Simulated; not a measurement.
# F4Ni2, a composed functional: a self-consistent calculation at fixed positions

Program: an electronic-structure code (development build), plane waves with its own PAW datasets. The cell is strained, with displaced atoms. It was generated, and needn't be a real material.

## Input

Lengths are in Å, energies in eV and positions fractional. Keys for the starting density, mixing and convergence are left out.

```yaml
crystal:
  lattice:
    - [4.437297, -0.00479, 0.033958]
    - [-0.00479, 4.493978, 0.015502]
    - [0.02252, 0.010281, 2.973114]
  atoms:
    - { symbol: F, position: [0.346821, 0.229739, 0.944108] }
    - { symbol: F, position: [0.198867, 0.807841, 0.519775] }
    - { symbol: F, position: [0.713819, 0.685281, 0.977048] }
    - { symbol: F, position: [0.79136, 0.140882, 0.485335] }
    - { symbol: Ni, position: [0.991418, 0.99021, 0.009008], spin: 2.0 }
    - { symbol: Ni, position: [0.500655, 0.524407, 0.52088], spin: -2.0 }
kpoints:
  mp_grid: { grid: [2, 2, 4], shift: [0, 0, 0] }
magnetization:
  spin_polarized: true
scf:
  occupations: { method: fermi_dirac, width: 0.0189 }
hamiltonian:
  pseudopotentials: { kind: paw }
  xc:
    exchange: pbe
    correlation: pbe
    exx: { coeff: 0.296, omega: 0.206 }
basis:
  ecutwfc: 420
```

## Result

The hybrid ran on the mesh above. Its free energy and density were then corrected to a 4×4×6 mesh, by adding the change that a PBE run showed between the two meshes.

- Free energy: -14909.6301 eV per cell, -2484.9384 eV per atom (its zero depends on the PAW datasets)
- Valence electrons: 64
- k-points at the start of the run: 12
- Spin: collinear
- Total spin moment of the cell: about 0.0 μB

Electrons near each atom are the smooth valence density's integral over a sphere (radii in Å: F 0.96, Ni 1.38). The spheres may overlap, only waves up to 11 Å⁻¹ are summed, and the values aren't ionic charges. The spin moments are the program's own, from other spheres that don't overlap.

| Atom | Electrons | Spin moment, μB |
|---|---|---|
| F 1 | 6.81 | -0.02 |
| F 2 | 6.87 | 0.02 |
| F 3 | 6.89 | -0.03 |
| F 4 | 6.86 | 0.05 |
| Ni 5 | 18.62 | 1.70 |
| Ni 6 | 17.96 | -1.70 |

Long-wave Fourier components of the smooth valence density, as its integral over the cell times exp(-iG·r), in electrons:

| h k l | d, Å | Re | Im |
|---|---|---|---|
| 0 1 0 | 4.494 | 4.79 | 3.79 |
| 1 0 0 | 4.437 | -1.42 | 1.96 |
| 1 -1 0 | 3.161 | 29.3 | -1.84 |
| 1 1 0 | 3.154 | 28.4 | 0.80 |
| 0 0 1 | 2.973 | -0.20 | 3.86 |
| 0 1 1 | 2.487 | 17.9 | -4.42 |
| 1 0 1 | 2.487 | 19.6 | -1.88 |
| 0 1 -1 | 2.471 | 18.0 | 0.43 |
| 1 0 -1 | 2.453 | 15.9 | 4.76 |
| 0 2 0 | 2.247 | 10.6 | -7.93 |
| 2 0 0 | 2.219 | 9.74 | 2.91 |
| 1 1 1 | 2.180 | -15.2 | -0.10 |
| 1 -1 1 | 2.172 | 15.0 | -3.68 |
| 1 -1 -1 | 2.159 | 11.8 | -8.40 |

This state isn't known to be the ground state.
